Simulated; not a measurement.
# MnF3K, a composed functional +U: a self-consistent calculation at fixed positions

Program: an electronic-structure code (development build), plane waves with its own PAW datasets. The cell is strained, with displaced atoms. It was generated, and needn't be a real material.

## Input

Lengths are in Å, energies in eV and positions fractional. Keys for the starting density, mixing and convergence are left out.

```yaml
crystal:
  lattice:
    - [4.223492, 0.050646, 0.028991]
    - [0.050646, 4.182117, 0.030313]
    - [0.028991, 0.030313, 4.299159]
  atoms:
    - { symbol: Mn, position: [0.538351, 0.477477, 0.489653] }
    - { symbol: F, position: [0.018018, 0.550014, 0.432483] }
    - { symbol: F, position: [0.490709, 0.963794, 0.473679] }
    - { symbol: F, position: [0.492949, 0.491045, 0.00248] }
    - { symbol: K, position: [0.000603, 0.01303, 0.04295] }
kpoints:
  mp_grid: { grid: [4, 4, 4], shift: [0.0, 0.0, 0.0] }
magnetization:
  spin_polarized: true
scf:
  occupations: { method: fermi_dirac, width: 0.0449 }
hamiltonian:
  pseudopotentials: { kind: paw }
  xc: { exchange: r2scan, correlation: pbe }
  hubbard:
    projectors: all-electron-ortho-atomic
    sites: [{ species: Mn, l: d, u: 3.9, j: 0.48 }]
basis:
  ecutwfc: 500
```

## Result

- Free energy: -7881.0558 eV per cell, -1576.2112 eV per atom (its zero depends on the PAW datasets)
- Energy extrapolated to zero smearing: -7881.0558 eV per cell
- Valence electrons: 45
- k-points at the start of the run: 36
- Spin: collinear
- Total spin moment of the cell: about 5.0 μB

Electrons near each atom are the smooth valence density's integral over a sphere (radii in Å: Mn 1.40, F 0.96, K 1.40). The spheres may overlap, only waves up to 11 Å⁻¹ are summed, and the values aren't ionic charges. The spin moments are the program's own, from other spheres that don't overlap.

| Atom | Electrons | Spin moment, μB |
|---|---|---|
| Mn 1 | 14.04 | 4.22 |
| F 2 | 6.78 | 0.04 |
| F 3 | 6.78 | 0.04 |
| F 4 | 6.76 | 0.04 |
| K 5 | 7.83 | 0.00 |

Eigenvalues of the Hubbard occupation matrices (spin up; spin down):

- Mn 1 3d: 0.99 0.99 1.00 1.00 1.00; 0.02 0.02 0.02 0.06 0.06

Long-wave Fourier components of the smooth valence density, as its integral over the cell times exp(-iG·r), in electrons:

| h k l | d, Å | Re | Im |
|---|---|---|---|
| 0 0 1 | 4.298 | -11.5 | -6.32 |
| 1 0 0 | 4.222 | -11.6 | 1.46 |
| 0 1 0 | 4.181 | -11.6 | 0.84 |
| 1 0 1 | 3.033 | 9.65 | -3.85 |
| 0 1 1 | 3.018 | 9.69 | -1.39 |
| 1 1 0 | 3.007 | 10.4 | -0.16 |
| 1 0 -1 | 2.992 | 9.86 | 0.15 |
| 0 1 -1 | 2.976 | 8.21 | -2.77 |
| 1 -1 0 | 2.936 | 9.06 | -3.67 |
| 1 1 1 | 2.487 | 9.00 | 1.44 |
| 1 1 -1 | 2.442 | 7.91 | -0.30 |
| 1 -1 -1 | 2.425 | 9.75 | 2.64 |
| 1 -1 1 | 2.424 | 8.95 | 4.76 |
| 0 0 2 | 2.149 | 22.3 | 3.87 |

This state isn't known to be the ground state.
